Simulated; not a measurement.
# Bi2Mg2Ba, a composed functional: a self-consistent calculation at fixed positions

Program: an electronic-structure code (development build), plane waves with its own PAW datasets. The cell matches entry 7221204 of the Crystallography Open Database, at 1.024 times its volume per atom.

## Input

Lengths are in Å, energies in eV and positions fractional. Keys for the starting density, mixing and convergence are left out.

```yaml
crystal:
  lattice:
    - [2.449354, 4.242402, 0.0]
    - [-2.449354, 4.242402, 0.0]
    - [0.0, 0.0, 8.285469]
  atoms:
    - { symbol: Bi, position: [0.3333, 0.3334, 0.2641] }
    - { symbol: Bi, position: [0.6667, 0.6666, 0.7359] }
    - { symbol: Mg, position: [0.3333, 0.3334, 0.6274] }
    - { symbol: Mg, position: [0.6667, 0.6666, 0.3726] }
    - { symbol: Ba, position: [0.0, 0.0, 0.0] }
kpoints:
  mp_grid: { grid: [3, 3, 1], shift: [0, 0, 0] }
magnetization:
  spin_polarized: false
scf:
  occupations: { method: fermi_dirac }
hamiltonian:
  pseudopotentials: { kind: paw }
  xc:
    exchange: pbe
    correlation: pbe
    exx: { coeff: 0.314, omega: 0.131 }
basis:
  ecutwfc: 420
```

## Result

The hybrid ran on the mesh above. Its free energy and density were then corrected to a 4×4×2 mesh, by adding the change that a PBE run showed between the two meshes.

- Free energy: -34610.5342 eV per cell, -6922.1068 eV per atom (its zero depends on the PAW datasets)
- Valence electrons: 60
- k-points at the start of the run: 4
- Spin: not polarised

Electrons near each atom are the smooth valence density's integral over a sphere (radii in Å: Bi 1.40, Mg 1.40, Ba 1.40). The spheres may overlap, only waves up to 11 Å⁻¹ are summed, and the values aren't ionic charges.

| Atom | Electrons |
|---|---|
| Bi 1 | 13.03 |
| Bi 2 | 13.03 |
| Mg 3 | 8.79 |
| Mg 4 | 8.79 |
| Ba 5 | 7.33 |

Long-wave Fourier components of the smooth valence density, as its integral over the cell times exp(-iG·r), in electrons:

| h k l | d, Å | Re | Im |
|---|---|---|---|
| 0 0 1 | 8.286 | -7.07 | 0.00 |
| 0 1 0 | 4.242 | -13.3 | 0.00 |
| 1 1 0 | 4.242 | -13.3 | 0.00 |
| 1 0 0 | 4.242 | -13.3 | 0.00 |
| 0 0 2 | 4.143 | -16.0 | 0.00 |
| 0 1 1 | 3.776 | 3.59 | 0.00 |
| 0 1 -1 | 3.776 | 18.5 | 0.00 |
| 1 1 1 | 3.776 | 18.5 | 0.00 |
| 1 1 -1 | 3.776 | 3.57 | 0.00 |
| 1 0 1 | 3.776 | 3.57 | 0.00 |
| 1 0 -1 | 3.776 | 18.5 | 0.00 |
| 0 1 2 | 2.964 | 1.47 | 0.00 |
| 0 1 -2 | 2.964 | 21.0 | 0.00 |
| 1 0 2 | 2.964 | 1.46 | 0.00 |

This state isn't known to be the ground state.
